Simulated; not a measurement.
# Bi2O4ISm, PBE: a self-consistent calculation at fixed positions

Program: an electronic-structure code (development build), plane waves with its own PAW datasets. The cell is strained, with displaced atoms. It was generated, and needn't be a real material.

## Input

Lengths are in Å, energies in eV and positions fractional. Keys for the starting density, mixing and convergence are left out.

```yaml
crystal:
  lattice:
    - [4.030095, -0.023288, -0.012386]
    - [-0.023288, 3.935324, -0.01374]
    - [-0.03018, -0.033479, 10.201094]
  atoms:
    - { symbol: Bi, position: [0.518836, 0.509276, 0.73943] }
    - { symbol: Bi, position: [0.527563, 0.509768, 0.247207] }
    - { symbol: O, position: [0.518166, 0.061082, 0.833035] }
    - { symbol: O, position: [0.971098, 0.403878, 0.837461] }
    - { symbol: O, position: [0.466816, 0.026939, 0.139269] }
    - { symbol: O, position: [0.011399, 0.497625, 0.113778] }
    - { symbol: I, position: [0.005872, 0.014694, 0.479142] }
    - { symbol: Sm, position: [0.053166, 0.98548, 0.988194] }
kpoints:
  mp_grid: { grid: [5, 5, 2], shift: [0.0, 0.0, 0.5] }
magnetization:
  spin_polarized: false
scf:
  occupations: { method: fermi_dirac }
  lower_state_search: "off"
hamiltonian:
  pseudopotentials: { kind: paw }
  xc: pbe
basis:
  ecutwfc: 420
```

## Result

- Free energy: -42818.7489 eV per cell, -5352.3436 eV per atom (its zero depends on the PAW datasets)
- Energy extrapolated to zero smearing: -42818.3829 eV per cell
- Valence electrons: 87
- k-points at the start of the run: 25
- Spin: not polarised

Electrons near each atom are the smooth valence density's integral over a sphere (radii in Å: Bi 1.40, O 0.95, I 1.40, Sm 1.40). The spheres may overlap, only waves up to 11 Å⁻¹ are summed, and the values aren't ionic charges.

| Atom | Electrons |
|---|---|
| Bi 1 | 12.86 |
| Bi 2 | 12.58 |
| O 3 | 5.70 |
| O 4 | 5.65 |
| O 5 | 5.65 |
| O 6 | 5.61 |
| I 7 | 15.09 |
| Sm 8 | 13.72 |

Long-wave Fourier components of the smooth valence density, as its integral over the cell times exp(-iG·r), in electrons:

| h k l | d, Å | Re | Im |
|---|---|---|---|
| 0 0 1 | 10.201 | 12.4 | 0.72 |
| 0 0 2 | 5.100 | -2.57 | 2.29 |
| 1 0 0 | 4.030 | 3.13 | -1.10 |
| 0 1 0 | 3.935 | 3.85 | -4.76 |
| 1 0 -1 | 3.756 | 0.87 | -2.67 |
| 1 0 1 | 3.740 | -2.30 | -3.73 |
| 0 1 -1 | 3.680 | -4.53 | -0.31 |
| 0 1 1 | 3.663 | 1.80 | -1.86 |
| 0 0 3 | 3.400 | -16.2 | -8.19 |
| 1 0 -2 | 3.171 | 38.6 | -11.6 |
| 1 0 2 | 3.153 | 34.8 | -0.79 |
| 0 1 -2 | 3.126 | 30.0 | -4.80 |
| 0 1 2 | 3.105 | 36.3 | 6.86 |
| 1 -1 0 | 2.832 | 15.1 | -4.69 |

This state isn't known to be the ground state.
